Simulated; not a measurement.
# In6Tb2, PBE: a self-consistent calculation at fixed positions

Program: an electronic-structure code (development build), plane waves with its own PAW datasets. The cell matches entry 2310952 of the Crystallography Open Database, at 1.000 times its volume per atom.

## Input

Lengths are in Å, energies in eV and positions fractional. Keys for the starting density, mixing and convergence are left out.

```yaml
crystal:
  lattice:
    - [4.59035591, 0.0, 0.0]
    - [0.0, 4.59035591, 0.0]
    - [0.0, 0.0, 9.18071182]
  atoms:
    - { symbol: In, position: [0.0, 0.5, 0.25] }
    - { symbol: In, position: [0.0, 0.5, 0.75] }
    - { symbol: In, position: [0.5, 0.0, 0.25] }
    - { symbol: In, position: [0.5, 0.0, 0.75] }
    - { symbol: In, position: [0.5, 0.5, 0.0] }
    - { symbol: In, position: [0.5, 0.5, 0.5] }
    - { symbol: Tb, position: [0.0, 0.0, 0.0], spin: 6.0 }
    - { symbol: Tb, position: [0.0, 0.0, 0.5], spin: -6.0 }
kpoints:
  mp_grid: { grid: [4, 4, 2], shift: [0.5, 0.5, 0.0] }
magnetization:
  spin_polarized: true
scf:
  occupations: { method: gaussian, width: 0.1621 }
hamiltonian:
  pseudopotentials: { kind: paw }
  xc: pbe
basis:
  ecutwfc: 420
```

## Result

- Free energy: -53477.9302 eV per cell, -6684.7413 eV per atom (its zero depends on the PAW datasets)
- Energy extrapolated to zero smearing: -53477.8482 eV per cell
- Valence electrons: 116
- k-points at the start of the run: 16 (the crystal's symmetry wasn't imposed)
- Spin: collinear
- Total spin moment of the cell: about 0.0 μB

Electrons near each atom are the smooth valence density's integral over a sphere (radii in Å: In 1.40, Tb 1.40). The spheres may overlap, only waves up to 11 Å⁻¹ are summed, and the values aren't ionic charges. The spin moments are the program's own, from other spheres that don't overlap.

| Atom | Electrons | Spin moment, μB |
|---|---|---|
| In 1 | 11.50 | 0.00 |
| In 2 | 11.50 | 0.00 |
| In 3 | 11.50 | 0.00 |
| In 4 | 11.50 | 0.00 |
| In 5 | 11.50 | -0.02 |
| In 6 | 11.50 | 0.02 |
| Tb 7 | 16.80 | 5.87 |
| Tb 8 | 16.80 | -5.87 |

Long-wave Fourier components of the smooth valence density, as its integral over the cell times exp(-iG·r), in electrons:

| h k l | d, Å | Re | Im |
|---|---|---|---|
| 0 0 2 | 4.590 | 9.72 | 0.00 |
| 0 1 0 | 4.590 | 9.68 | 0.00 |
| 1 0 0 | 4.590 | 9.68 | 0.00 |
| 0 1 2 | 3.246 | 8.15 | 0.00 |
| 0 1 -2 | 3.246 | 8.15 | 0.00 |
| 1 0 2 | 3.246 | 8.15 | 0.00 |
| 1 0 -2 | 3.246 | 8.15 | 0.00 |
| 1 1 0 | 3.246 | 8.12 | 0.00 |
| 1 -1 0 | 3.246 | 8.12 | 0.00 |
| 1 1 2 | 2.650 | 60.8 | 0.00 |
| 1 1 -2 | 2.650 | 60.8 | 0.00 |
| 1 -1 2 | 2.650 | 60.8 | 0.00 |
| 1 -1 -2 | 2.650 | 60.8 | 0.00 |
| 0 0 4 | 2.295 | 52.1 | 0.00 |

This state isn't known to be the ground state. An open f shell has many self-consistent states, and a run often ends in a higher one.
